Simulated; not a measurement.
# P8Pa6, PBE: a self-consistent calculation at fixed positions

Program: an electronic-structure code (development build), plane waves with its own PAW datasets. The cell is strained, with displaced atoms. It was generated, and needn't be a real material.

## Input

Lengths are in Å, energies in eV and positions fractional. Keys for the starting density, mixing and convergence are left out.

```yaml
crystal:
  lattice:
    - [-3.983133, 4.234419, 4.173032]
    - [4.100049, -4.221687, 4.277216]
    - [3.892491, 4.131045, -4.1603]
  atoms:
    - { symbol: P, position: [0.147588, 0.214995, 0.195785] }
    - { symbol: P, position: [0.803767, 0.48702, 0.966495] }
    - { symbol: P, position: [0.470089, 0.970975, 0.293476] }
    - { symbol: P, position: [0.97286, 0.826775, 0.480302] }
    - { symbol: P, position: [0.344899, 0.551957, 0.025308] }
    - { symbol: P, position: [0.623206, 0.64222, 0.640247] }
    - { symbol: P, position: [0.02259, 0.357943, 0.536034] }
    - { symbol: P, position: [0.513202, 0.993224, 0.919553] }
    - { symbol: Pa, position: [0.297108, 0.659419, 0.389988] }
    - { symbol: Pa, position: [0.372254, 0.257306, 0.652246] }
    - { symbol: Pa, position: [0.809841, 0.884173, 0.113423] }
    - { symbol: Pa, position: [0.135063, 0.731807, 0.867591] }
    - { symbol: Pa, position: [0.65646, 0.391543, 0.212226] }
    - { symbol: Pa, position: [0.947829, 0.169675, 0.816394] }
kpoints:
  mp_grid: { grid: [3, 3, 3], shift: [0.0, 0.5, 0.0] }
magnetization:
  spin_polarized: false
scf:
  occupations: { method: fermi_dirac }
  lower_state_search: "off"
hamiltonian:
  pseudopotentials: { kind: paw }
  xc: pbe
basis:
  ecutwfc: 420
```

## Result

- Free energy: -87943.0253 eV per cell, -6281.6447 eV per atom (its zero depends on the PAW datasets)
- Energy extrapolated to zero smearing: -87942.7226 eV per cell
- Valence electrons: 118
- k-points at the start of the run: 14
- Spin: not polarised

Electrons near each atom are the smooth valence density's integral over a sphere (radii in Å: P 1.39, Pa 1.40). The spheres may overlap, only waves up to 11 Å⁻¹ are summed, and the values aren't ionic charges.

| Atom | Electrons |
|---|---|
| P 1 | 5.09 |
| P 2 | 5.10 |
| P 3 | 4.73 |
| P 4 | 4.79 |
| P 5 | 5.11 |
| P 6 | 4.80 |
| P 7 | 4.85 |
| P 8 | 5.02 |
| Pa 9 | 9.94 |
| Pa 10 | 9.79 |
| Pa 11 | 9.94 |
| Pa 12 | 10.01 |
| Pa 13 | 9.94 |
| Pa 14 | 9.86 |

Long-wave Fourier components of the smooth valence density, as the integral over the cell of the density times exp(-iG·r), in electrons:

| h k l | d, Å | Re | Im |
|---|---|---|---|
| 1 0 0 | 5.954 | 2.93 | -3.63 |
| 0 1 -1 | 5.933 | -1.62 | -0.57 |
| 0 1 0 | 5.889 | -4.57 | 1.44 |
| 1 -1 0 | 5.842 | 2.01 | 2.68 |
| 1 0 -1 | 5.723 | -1.83 | 3.43 |
| 0 0 1 | 5.714 | 8.22 | 0.07 |
| 1 1 -1 | 4.224 | 2.75 | 5.12 |
| 1 -1 1 | 4.182 | -1.86 | 0.75 |
| 1 -1 -1 | 3.994 | -1.64 | -0.86 |
| 0 2 -1 | 3.453 | -3.99 | 13.6 |
| 1 1 0 | 3.434 | 7.47 | 4.71 |
| 1 -2 1 | 3.432 | -6.80 | -5.74 |
| 2 -1 0 | 3.406 | 6.69 | 14.9 |
| 2 0 -1 | 3.393 | -1.29 | -14.1 |

This state isn't known to be the ground state.
